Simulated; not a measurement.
# Tl2Cl6, a composed functional: a self-consistent calculation at fixed positions

Program: an electronic-structure code (development build), plane waves with its own PAW datasets. The cell is a known structure type with other elements put in, at an estimated volume. It was generated, and needn't be a real material.

## Input

Lengths are in Å, energies in eV and positions fractional. Keys for the starting density, mixing and convergence are left out.

```yaml
crystal:
  lattice:
    - [3.307363, 5.728515, 0.0]
    - [-3.307363, 5.728515, 0.0]
    - [0.0, -3.81901, 6.077874]
  atoms:
    - { symbol: Tl, position: [0.1667, 0.1667, 0.5001] }
    - { symbol: Tl, position: [0.8333, 0.8333, 0.4999] }
    - { symbol: Cl, position: [0.422, 0.0785, 0.2415] }
    - { symbol: Cl, position: [0.741, 0.422, 0.2415] }
    - { symbol: Cl, position: [0.0785, 0.741, 0.2415] }
    - { symbol: Cl, position: [0.578, 0.9215, 0.7585] }
    - { symbol: Cl, position: [0.259, 0.578, 0.7585] }
    - { symbol: Cl, position: [0.9215, 0.259, 0.7585] }
kpoints:
  mp_grid: { grid: [2, 2, 2], shift: [0, 0, 0] }
magnetization:
  spin_polarized: false
scf:
  occupations: { method: fermi_dirac, width: 0.097 }
hamiltonian:
  pseudopotentials: { kind: paw }
  xc:
    exchange: pbe
    correlation: pbe
    exx: { coeff: 0.205, omega: 0.244 }
basis:
  ecutwfc: 420
```

## Result

The hybrid ran on the mesh above. Its free energy and density were then corrected to a 4×4×3 mesh, by adding the change that a PBE run showed between the two meshes.

- Free energy: -29378.9153 eV per cell, -3672.3644 eV per atom (its zero depends on the PAW datasets)
- Valence electrons: 68
- k-points at the start of the run: 4
- Spin: not polarised

Electrons near each atom are the smooth valence density's integral over a sphere (radii in Å: Tl 1.40, Cl 1.28). The spheres may overlap, only waves up to 11 Å⁻¹ are summed, and the values aren't ionic charges.

| Atom | Electrons |
|---|---|
| Tl 1 | 11.01 |
| Tl 2 | 11.01 |
| Cl 3 | 6.12 |
| Cl 4 | 6.12 |
| Cl 5 | 6.12 |
| Cl 6 | 6.12 |
| Cl 7 | 6.12 |
| Cl 8 | 6.12 |

Long-wave Fourier components of the smooth valence density, as the integral over the cell of the density times exp(-iG·r), in electrons:

| h k l | d, Å | Re | Im |
|---|---|---|---|
| 0 0 1 | 6.078 | -19.5 | 0.00 |
| 1 0 0 | 5.465 | 9.51 | 0.00 |
| 0 1 0 | 5.465 | 9.51 | 0.00 |
| 1 1 -1 | 5.465 | 9.51 | 0.00 |
| 1 0 -1 | 4.851 | -10.3 | 0.00 |
| 1 1 0 | 4.851 | -10.3 | 0.00 |
| 0 1 -1 | 4.851 | -10.3 | 0.00 |
| 0 1 1 | 3.567 | -7.42 | 0.00 |
| 1 0 1 | 3.567 | -7.42 | 0.00 |
| 1 1 -2 | 3.567 | -7.42 | 0.00 |
| 1 -1 0 | 3.307 | 3.22 | 0.00 |
| 2 1 -1 | 3.307 | 3.22 | 0.00 |
| 1 2 -1 | 3.307 | 3.22 | 0.00 |
| 0 1 -2 | 3.076 | 7.34 | 0.00 |

This state isn't known to be the ground state.
